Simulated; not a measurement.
# N2Nb2Cr2, PBE0: a self-consistent calculation at fixed positions

Program: an electronic-structure code (development build), plane waves with its own PAW datasets. The cell is strained, with displaced atoms. It was generated, and needn't be a real material.

## Input

Lengths are in Å, energies in eV and positions fractional. Keys for the starting density, mixing and convergence are left out.

```yaml
crystal:
  lattice:
    - [3.032556, -0.049378, 0.022417]
    - [-0.049378, 3.035882, -0.136336]
    - [0.054555, -0.331794, 7.515889]
  atoms:
    - { symbol: "N", position: [0.98773, 0.482343, 0.346915] }
    - { symbol: "N", position: [0.516668, 0.008165, 0.649564] }
    - { symbol: Nb, position: [0.004446, 0.512071, 0.67195], spin: 1.0 }
    - { symbol: Nb, position: [0.509577, 0.961608, 0.323762], spin: 1.0 }
    - { symbol: Cr, position: [0.009765, 0.498019, 0.083944], spin: 3.0 }
    - { symbol: Cr, position: [0.479069, 0.023286, 0.91907], spin: 3.0 }
kpoints:
  mp_grid: { grid: [6, 6, 3], shift: [0, 0, 0] }
magnetization:
  spin_polarized: true
scf:
  occupations: { method: cold, width: 0.0107 }
hamiltonian:
  pseudopotentials: { kind: paw }
  xc: pbe0
basis:
  ecutwfc: 420
```

## Result

- Free energy: -16632.7130 eV per cell, -2772.1188 eV per atom (its zero depends on the PAW datasets)
- Energy extrapolated to zero smearing: -16632.7130 eV per cell
- Valence electrons: 64
- k-points at the start of the run: 56
- Spin: collinear
- Total spin moment of the cell: about 0.3 μB

Electrons near each atom are the smooth valence density's integral over a sphere (radii in Å: N 1.02, Nb 1.40, Cr 1.40). The spheres may overlap, only waves up to 11 Å⁻¹ are summed, and the values aren't ionic charges. The spin moments are the program's own, from other spheres that don't overlap.

| Atom | Electrons | Spin moment, μB |
|---|---|---|
| N 1 | 5.15 | -0.02 |
| N 2 | 5.14 | 0.01 |
| Nb 3 | 11.64 | -0.29 |
| Nb 4 | 11.71 | 0.36 |
| Cr 5 | 13.95 | -1.87 |
| Cr 6 | 13.85 | 2.01 |

Long-wave Fourier components of the smooth valence density, as the integral over the cell of the density times exp(-iG·r), in electrons:

| h k l | d, Å | Re | Im |
|---|---|---|---|
| 0 0 1 | 7.493 | 6.64 | -0.43 |
| 0 0 2 | 3.747 | -1.32 | -0.52 |
| 1 0 0 | 3.031 | 0.08 | -0.96 |
| 0 1 0 | 3.026 | -0.24 | 0.14 |
| 0 1 -1 | 2.896 | -1.26 | -4.90 |
| 1 0 1 | 2.822 | 0.60 | -4.85 |
| 1 0 -1 | 2.798 | -0.86 | 0.97 |
| 0 1 1 | 2.723 | 1.45 | 1.40 |
| 0 0 3 | 2.498 | 16.3 | 0.59 |
| 0 1 -2 | 2.463 | -0.23 | -18.3 |
| 1 0 2 | 2.371 | 0.05 | -17.3 |
| 1 0 -2 | 2.342 | -0.31 | 15.0 |
| 0 1 2 | 2.258 | 0.57 | 13.9 |
| 1 -1 0 | 2.176 | -27.2 | -0.15 |

This state isn't known to be the ground state. A hybrid can settle in a wrong state on a partly filled d or f shell, so these values are doubtful.
